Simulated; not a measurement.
# Bi4Ga4Se2S, a composed functional: a self-consistent calculation at fixed positions

Program: an electronic-structure code (development build), plane waves with its own PAW datasets. The cell is a crystal's, with a point defect. It was generated, and needn't be a real material.

## Input

Lengths are in Å, energies in eV and positions fractional. Keys for the starting density, mixing and convergence are left out.

```yaml
crystal:
  lattice:
    - [1.006246, -6.306551, 3.701205]
    - [0.808937, -1.980074, -3.660847]
    - [9.056229, 4.060006, 0.204411]
  atoms:
    - { symbol: Bi, position: [0.387802, 0.993573, 0.177431] }
    - { symbol: Bi, position: [0.884479, 0.514051, 0.175716] }
    - { symbol: Bi, position: [0.104543, 0.507208, 0.821617] }
    - { symbol: Bi, position: [0.611372, 0.997916, 0.821076] }
    - { symbol: Ga, position: [0.285163, 0.494992, 0.36423] }
    - { symbol: Ga, position: [0.785718, 0.993885, 0.357963] }
    - { symbol: Ga, position: [0.216972, 0.999061, 0.636655] }
    - { symbol: Ga, position: [0.712516, 0.500282, 0.637472] }
    - { symbol: Se, position: [0.998549, 0.991839, 0.003448] }
    - { symbol: Se, position: [0.499287, 0.500165, 0.993227] }
    - { symbol: S, position: [0.457102, 0.992287, 0.519927] }
kpoints:
  mp_grid: { grid: [3, 4, 2], shift: [0.0, 0.0, 0.5] }
magnetization:
  spin_polarized: false
scf:
  occupations: { method: gaussian, width: 0.0179 }
  lower_state_search: "off"
hamiltonian:
  pseudopotentials: { kind: paw }
  xc:
    exchange: { pbe: { weight: 1.0, kappa: 1.225, mu: 0.1779 } }
    correlation: pbesol
basis:
  ecutwfc: 420
```

## Result

- Free energy: -76288.7016 eV per cell, -6935.3365 eV per atom (its zero depends on the PAW datasets)
- Energy extrapolated to zero smearing: -76288.7004 eV per cell
- Valence electrons: 150
- k-points at the start of the run: 12
- Spin: not polarised

Electrons near each atom are the smooth valence density's integral over a sphere (radii in Å: Bi 1.40, Ga 1.40, Se 1.40, S 1.32). The spheres may overlap, only waves up to 11 Å⁻¹ are summed, and the values aren't ionic charges.

| Atom | Electrons |
|---|---|
| Bi 1 | 12.76 |
| Bi 2 | 12.78 |
| Bi 3 | 12.76 |
| Bi 4 | 12.78 |
| Ga 5 | 11.72 |
| Ga 6 | 11.68 |
| Ga 7 | 11.85 |
| Ga 8 | 11.71 |
| Se 9 | 14.92 |
| Se 10 | 14.91 |
| S 11 | 5.24 |

Long-wave Fourier components of the smooth valence density, as its integral over the cell times exp(-iG·r), in electrons:

| h k l | d, Å | Re | Im |
|---|---|---|---|
| 0 0 1 | 9.688 | 17.4 | 0.99 |
| 1 0 0 | 7.208 | -5.09 | -0.73 |
| 1 0 -1 | 6.490 | 4.98 | 3.51 |
| 1 0 1 | 5.266 | 4.96 | 0.68 |
| 0 0 2 | 4.844 | -3.86 | -0.98 |
| 1 0 -2 | 4.493 | -3.64 | -1.98 |
| 0 1 0 | 4.237 | 3.99 | 2.98 |
| 0 1 -1 | 3.936 | -4.15 | 1.89 |
| 0 1 1 | 3.830 | -2.83 | 0.54 |
| 1 -1 0 | 3.678 | 1.41 | -2.51 |
| 1 0 2 | 3.671 | -3.32 | -2.11 |
| 2 0 -1 | 3.644 | 1.21 | -3.01 |
| 1 1 0 | 3.628 | 0.10 | -0.10 |
| 2 0 0 | 3.604 | -2.10 | 2.37 |

This state isn't known to be the ground state.
